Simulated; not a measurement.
# RuN2C2S2, PBE with spin-orbit coupling: a self-consistent calculation at fixed positions

Program: an electronic-structure code (development build), plane waves with its own PAW datasets. The cell is a known structure type with other elements put in, at an estimated volume. It was generated, and needn't be a real material.

## Input

Lengths are in Å, energies in eV and positions fractional. Keys for the starting density, mixing and convergence are left out.

```yaml
crystal:
  lattice:
    - [0.0, 3.910553, 0.0]
    - [5.457793, -1.955277, 0.0]
    - [1.657584, 0.0, -6.039239]
  atoms:
    - { symbol: Ru, position: [0.0, 0.0, 0.0], spin: 2, spin_axis: [0.26468, 0.0, -0.96434] }
    - { symbol: "N", position: [0.8555, 0.711, 0.8277] }
    - { symbol: "N", position: [0.1445, 0.289, 0.1723] }
    - { symbol: C, position: [0.7535, 0.507, 0.7722] }
    - { symbol: C, position: [0.2465, 0.493, 0.2278] }
    - { symbol: S, position: [0.6257, 0.2514, 0.7279] }
    - { symbol: S, position: [0.3743, 0.7486, 0.2721] }
kpoints:
  mp_grid: { grid: [5, 4, 3], shift: [0.5, 0.5, 0.5] }
magnetization:
  noncollinear: true
  spin_orbit: true
scf:
  occupations: { method: fermi_dirac }
hamiltonian:
  pseudopotentials: { kind: paw_fr }
  xc: pbe
basis:
  ecutwfc: 420
```

## Result

- Free energy: -8950.2921 eV per cell, -1278.6132 eV per atom (its zero depends on the PAW datasets)
- Energy extrapolated to zero smearing: -8950.2743 eV per cell
- Valence electrons: 46
- k-points at the start of the run: 30
- Spin: spinor wavefunctions, with every site's spin moment under 0.01 μB

Electrons near each atom are the smooth valence density's integral over a sphere (radii in Å: Ru 1.40, N 1.02, C 1.06, S 1.32). The spheres may overlap, only waves up to 11 Å⁻¹ are summed, and the values aren't ionic charges.

| Atom | Electrons |
|---|---|
| Ru 1 | 14.80 |
| N 2 | 5.13 |
| N 3 | 5.13 |
| C 4 | 4.84 |
| C 5 | 4.84 |
| S 6 | 5.92 |
| S 7 | 5.92 |

Long-wave Fourier components of the smooth valence density, as its integral over the cell times exp(-iG·r), in electrons:

| h k l | d, Å | Re | Im |
|---|---|---|---|
| 0 0 1 | 6.039 | 17.8 | 0.00 |
| 0 1 0 | 5.263 | 4.61 | 0.00 |
| 0 1 1 | 4.619 | 11.5 | 0.00 |
| 1 0 0 | 3.666 | 11.3 | 0.00 |
| 1 -1 0 | 3.666 | 11.3 | 0.00 |
| 0 1 -1 | 3.532 | 9.54 | 0.00 |
| 1 0 1 | 3.270 | -0.96 | 0.00 |
| 1 -1 -1 | 3.270 | -0.96 | 0.00 |
| 0 0 2 | 3.020 | -3.32 | 0.00 |
| 1 0 -1 | 3.013 | 24.7 | 0.00 |
| 1 -1 1 | 3.013 | 24.7 | 0.00 |
| 0 1 2 | 2.982 | 8.08 | 0.00 |
| 0 2 1 | 2.687 | 10.0 | 0.00 |
| 0 2 0 | 2.632 | 2.90 | 0.00 |

This state isn't known to be the ground state.
